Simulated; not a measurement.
# Pd2H8Rb4, r2SCAN: a self-consistent calculation at fixed positions

Program: an electronic-structure code (development build), plane waves with its own PAW datasets. The cell is a slab in vacuum. It was generated, and needn't be a real material.

## Input

Lengths are in Å, energies in eV and positions fractional. Keys for the starting density, mixing and convergence are left out.

```yaml
crystal:
  lattice:
    - [5.895362, 0.0, 0.0]
    - [-0.043208, -8.575781, 0.0]
    - [0.0, 0.0, 21.6341633]
  atoms:
    - { symbol: Pd, position: [0.995799, 0.00028, 0.6071029] }
    - { symbol: Pd, position: [0.50726, 0.486953, 0.47540831] }
    - { symbol: H, position: [0.161501, 0.0003, 0.3928971] }
    - { symbol: H, position: [0.300309, 0.488261, 0.52445324] }
    - { symbol: H, position: [0.750147, 0.991373, 0.55890727] }
    - { symbol: H, position: [0.698737, 0.513595, 0.41993623] }
    - { symbol: H, position: [0.994798, 0.188007, 0.60702776] }
    - { symbol: H, position: [0.454798, 0.690363, 0.47930783] }
    - { symbol: H, position: [0.499033, 0.30755, 0.47031673] }
    - { symbol: H, position: [0.999263, 0.784622, 0.60635744] }
    - { symbol: Rb, position: [0.984446, 0.264367, 0.4776126] }
    - { symbol: Rb, position: [0.003484, 0.765281, 0.4714632] }
    - { symbol: Rb, position: [0.479866, 0.232123, 0.59718484] }
    - { symbol: Rb, position: [0.501432, 0.778029, 0.60555036] }
kpoints:
  mp_grid: { grid: [3, 2, 1], shift: [0.5, 0.5, 0.0] }
magnetization:
  spin_polarized: false
scf:
  occupations: { method: fermi_dirac }
  lower_state_search: "off"
hamiltonian:
  pseudopotentials: { kind: paw }
  xc: r2scan
efield:
  axis: 3
  dipole_correction: true
  amplitude: 0.259
basis:
  ecutwfc: 500
```

## Result

- Free energy: -27210.5643 eV per cell, -1943.6117 eV per atom (its zero depends on the PAW datasets)
- Energy extrapolated to zero smearing: -27210.4517 eV per cell
- Valence electrons: 80
- k-points at the start of the run: 3
- Spin: not polarised

Electrons near each atom are the smooth valence density's integral over a sphere (radii in Å: Pd 1.40, H 0.66, Rb 1.40). The spheres may overlap, only waves up to 11 Å⁻¹ are summed, and the values aren't ionic charges.

| Atom | Electrons |
|---|---|
| Pd 1 | 17.35 |
| Pd 2 | 17.68 |
| H 3 | 0.52 |
| H 4 | 0.70 |
| H 5 | 0.61 |
| H 6 | 0.66 |
| H 7 | 0.70 |
| H 8 | 0.64 |
| H 9 | 0.73 |
| H 10 | 0.62 |
| Rb 11 | 7.46 |
| Rb 12 | 7.46 |
| Rb 13 | 7.46 |
| Rb 14 | 7.46 |

Long-wave Fourier components of the smooth valence density, as its integral over the cell times exp(-iG·r), in electrons:

| h k l | d, Å | Re | Im |
|---|---|---|---|
| 0 0 1 | 21.634 | -70.3 | 16.1 |
| 0 0 2 | 10.817 | 46.0 | -22.5 |
| 0 1 0 | 8.576 | 2.26 | -1.36 |
| 0 1 1 | 7.972 | 1.78 | 16.5 |
| 0 1 -1 | 7.972 | 2.30 | -13.3 |
| 0 0 3 | 7.211 | -18.0 | 15.2 |
| 0 1 2 | 6.720 | -12.4 | -26.1 |
| 0 1 -2 | 6.720 | -12.7 | 21.8 |
| 1 0 0 | 5.895 | 0.12 | 0.74 |
| 1 0 1 | 5.688 | 1.19 | 2.76 |
| 1 0 -1 | 5.688 | 1.22 | -4.30 |
| 0 1 3 | 5.519 | 23.9 | 26.6 |
| 0 1 -3 | 5.519 | 23.1 | -21.7 |
| 0 0 4 | 5.409 | -2.28 | 2.65 |

This state isn't known to be the ground state.
